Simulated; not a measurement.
# Pr4Au2P4O2, PBE: a self-consistent calculation at fixed positions

Program: an electronic-structure code (development build), plane waves with its own PAW datasets. The cell matches entry 4333896 of the Crystallography Open Database, at 1.017 times its volume per atom.

## Input

Lengths are in Å, energies in eV and positions fractional. Keys for the starting density, mixing and convergence are left out.

```yaml
crystal:
  lattice:
    - [0.0, 4.251128, 0.0]
    - [7.559661, -2.125564, 0.0]
    - [-1.024687, 2.125564, -7.549495]
  atoms:
    - { symbol: Pr, position: [0.13209, 0.95247, 0.68829] }
    - { symbol: Pr, position: [0.86791, 0.04753, 0.31171] }
    - { symbol: Pr, position: [0.17322, 0.61468, 0.26824] }
    - { symbol: Pr, position: [0.82678, 0.38532, 0.73176] }
    - { symbol: Au, position: [0.4117, 0.69816, 0.87476] }
    - { symbol: Au, position: [0.5883, 0.30184, 0.12524] }
    - { symbol: P, position: [0.1487, 0.2689, 0.9715] }
    - { symbol: P, position: [0.8513, 0.7311, 0.0285] }
    - { symbol: P, position: [0.5495, 0.646, 0.547] }
    - { symbol: P, position: [0.4505, 0.354, 0.453] }
    - { symbol: O, position: [0.277, 0.9241, 0.3701] }
    - { symbol: O, position: [0.723, 0.0759, 0.6299] }
kpoints:
  mp_grid: { grid: [5, 3, 3], shift: [0.5, 0.0, 0.5] }
magnetization:
  spin_polarized: false
scf:
  occupations: { method: fermi_dirac }
  lower_state_search: "off"
hamiltonian:
  pseudopotentials: { kind: paw }
  xc: pbe
basis:
  ecutwfc: 420
```

## Result

- Free energy: -58207.8149 eV per cell, -4850.6512 eV per atom (its zero depends on the PAW datasets)
- Energy extrapolated to zero smearing: -58206.9279 eV per cell
- Valence electrons: 122
- k-points at the start of the run: 23
- Spin: not polarised

Electrons near each atom are the smooth valence density's integral over a sphere (radii in Å: Pr 1.40, Au 1.40, P 1.39, O 0.95). The spheres may overlap, only waves up to 11 Å⁻¹ are summed, and the values aren't ionic charges.

| Atom | Electrons |
|---|---|
| Pr 1 | 10.41 |
| Pr 2 | 10.41 |
| Pr 3 | 10.43 |
| Pr 4 | 10.43 |
| Au 5 | 18.04 |
| Au 6 | 18.04 |
| P 7 | 4.67 |
| P 8 | 4.67 |
| P 9 | 4.68 |
| P 10 | 4.68 |
| O 11 | 5.65 |
| O 12 | 5.65 |

Long-wave Fourier components of the smooth valence density, as its integral over the cell times exp(-iG·r), in electrons:

| h k l | d, Å | Re | Im |
|---|---|---|---|
| 0 0 1 | 7.550 | 6.17 | 0.00 |
| 0 1 0 | 7.491 | -2.65 | 0.00 |
| 0 1 -1 | 5.716 | -5.10 | 0.00 |
| 0 1 1 | 4.992 | -26.3 | 0.00 |
| 1 0 0 | 3.985 | -10.3 | 0.00 |
| 1 -1 1 | 3.985 | -10.3 | 0.00 |
| 1 0 1 | 3.911 | -11.6 | 0.00 |
| 1 -1 0 | 3.911 | -11.6 | 0.00 |
| 0 0 2 | 3.775 | -16.0 | 0.00 |
| 0 2 0 | 3.745 | -8.65 | 0.00 |
| 0 1 -2 | 3.569 | 22.3 | 0.00 |
| 0 2 -1 | 3.551 | -24.3 | 0.00 |
| 1 0 -1 | 3.233 | -11.9 | 0.00 |
| 1 -1 2 | 3.233 | -11.9 | 0.00 |

This state isn't known to be the ground state.
